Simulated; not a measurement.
# H2O4In2, PBE0: a self-consistent calculation at fixed positions

Program: an electronic-structure code (development build), plane waves with its own PAW datasets. The cell matches entry 1527723 of the Crystallography Open Database, at 0.989 times its volume per atom.

## Input

Lengths are in Å, energies in eV and positions fractional. Keys for the starting density, mixing and convergence are left out.

```yaml
crystal:
  lattice:
    - [5.241075, 0.0, 0.0]
    - [0.0, 4.543594, 0.0]
    - [0.0, 0.0, 3.258235]
  atoms:
    - { symbol: H, position: [0.52, 0.213, 0.0] }
    - { symbol: H, position: [0.02, 0.787, 0.5] }
    - { symbol: O, position: [0.636, 0.018, 0.0] }
    - { symbol: O, position: [0.136, 0.982, 0.5] }
    - { symbol: O, position: [0.362, 0.478, 0.0] }
    - { symbol: O, position: [0.862, 0.522, 0.5] }
    - { symbol: In, position: [0.0, 0.26438, 0.0] }
    - { symbol: In, position: [0.5, 0.73562, 0.5] }
kpoints:
  mp_grid: { grid: [2, 3, 4], shift: [0, 0, 0] }
magnetization:
  spin_polarized: false
scf:
  occupations: { method: fermi_dirac, width: 0.0186 }
hamiltonian:
  pseudopotentials: { kind: paw }
  xc: pbe0
basis:
  ecutwfc: 420
```

## Result

The hybrid ran on the mesh above. Its free energy and density were then corrected to a 4×4×6 mesh, by adding the change that a PBE run showed between the two meshes.

- Free energy: -13504.2869 eV per cell, -1688.0359 eV per atom (its zero depends on the PAW datasets)
- Valence electrons: 52
- k-points at the start of the run: 12
- Spin: not polarised

Electrons near each atom are the smooth valence density's integral over a sphere (radii in Å: H 0.66, O 0.95, In 1.40). The spheres may overlap, only waves up to 11 Å⁻¹ are summed, and the values aren't ionic charges.

| Atom | Electrons |
|---|---|
| H 1 | 0.88 |
| H 2 | 0.88 |
| O 3 | 5.86 |
| O 4 | 5.86 |
| O 5 | 5.77 |
| O 6 | 5.77 |
| In 7 | 11.64 |
| In 8 | 11.64 |

Long-wave Fourier components of the smooth valence density, as its integral over the cell times exp(-iG·r), in electrons:

| h k l | d, Å | Re | Im |
|---|---|---|---|
| 0 1 0 | 4.544 | -1.49 | 0.00 |
| 1 1 0 | 3.433 | -0.03 | -13.9 |
| 1 -1 0 | 3.433 | 0.03 | 13.9 |
| 1 0 1 | 2.767 | 1.88 | 0.00 |
| 1 0 -1 | 2.767 | 1.88 | 0.00 |
| 0 1 1 | 2.648 | 0.00 | -16.4 |
| 0 1 -1 | 2.648 | 0.00 | -16.4 |
| 2 0 0 | 2.620 | 11.7 | -0.23 |
| 1 1 1 | 2.363 | -1.35 | 11.3 |
| 1 1 -1 | 2.363 | -1.35 | 11.3 |
| 1 -1 1 | 2.363 | -1.35 | 11.3 |
| 1 -1 -1 | 2.363 | -1.35 | 11.3 |
| 0 2 0 | 2.272 | 1.94 | 0.00 |
| 2 1 0 | 2.270 | -0.69 | -14.1 |

This state isn't known to be the ground state.
